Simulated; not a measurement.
# Ru4Hg2, a composed functional: a self-consistent calculation at fixed positions

Program: an electronic-structure code (development build), plane waves with its own PAW datasets. The cell is a known structure type with other elements put in, then strained and with its atoms displaced. It was generated, and needn't be a real material.

## Input

Lengths are in Å, energies in eV and positions fractional. Keys for the starting density, mixing and convergence are left out.

```yaml
crystal:
  lattice:
    - [-0.095923, 3.681288, 3.718943]
    - [3.481154, 0.000391, 3.622629]
    - [3.5539, 3.657719, -0.072354]
  atoms:
    - { symbol: Ru, position: [0.638977, 0.633103, 0.616799] }
    - { symbol: Ru, position: [0.103776, 0.632866, 0.622882] }
    - { symbol: Ru, position: [0.637638, 0.617036, 0.139726] }
    - { symbol: Ru, position: [0.617692, 0.130451, 0.62539] }
    - { symbol: Hg, position: [0.989557, 0.994631, 0.009247] }
    - { symbol: Hg, position: [0.256263, 0.251134, 0.253735] }
kpoints:
  mp_grid: { grid: [4, 4, 4], shift: [0.0, 0.0, 0.0] }
magnetization:
  spin_polarized: false
scf:
  occupations: { method: fermi_dirac }
  lower_state_search: "off"
hamiltonian:
  pseudopotentials: { kind: paw }
  xc: { exchange: b88, correlation: pbe }
basis:
  ecutwfc: 420
```

## Result

- Free energy: -51287.4654 eV per cell, -8547.9109 eV per atom (its zero depends on the PAW datasets)
- Energy extrapolated to zero smearing: -51287.3237 eV per cell
- Valence electrons: 104
- k-points at the start of the run: 36
- Spin: not polarised

Electrons near each atom are the smooth valence density's integral over a sphere (radii in Å: Ru 1.40, Hg 1.40). The spheres may overlap, only waves up to 11 Å⁻¹ are summed, and the values aren't ionic charges.

| Atom | Electrons |
|---|---|
| Ru 1 | 15.42 |
| Ru 2 | 15.34 |
| Ru 3 | 15.33 |
| Ru 4 | 15.38 |
| Hg 5 | 18.66 |
| Hg 6 | 18.65 |

Long-wave Fourier components of the smooth valence density, as its integral over the cell times exp(-iG·r), in electrons:

| h k l | d, Å | Re | Im |
|---|---|---|---|
| 1 0 0 | 4.293 | -0.20 | 5.03 |
| 0 0 1 | 4.256 | -3.52 | -0.47 |
| 0 1 0 | 4.144 | -1.67 | 2.35 |
| 1 1 1 | 4.143 | 0.02 | -1.68 |
| 1 1 0 | 3.704 | -3.06 | 2.18 |
| 1 0 1 | 3.669 | 0.39 | 0.77 |
| 0 1 1 | 3.563 | 0.48 | 0.08 |
| 1 0 -1 | 2.629 | 21.9 | -0.77 |
| 2 1 1 | 2.615 | 21.9 | -1.72 |
| 0 1 -1 | 2.599 | 21.8 | -1.13 |
| 1 -1 0 | 2.564 | 21.5 | -3.55 |
| 1 1 2 | 2.548 | 21.4 | 1.85 |
| 1 2 1 | 2.510 | 21.0 | 1.11 |
| 2 1 0 | 2.258 | 20.3 | 19.4 |

This state isn't known to be the ground state.
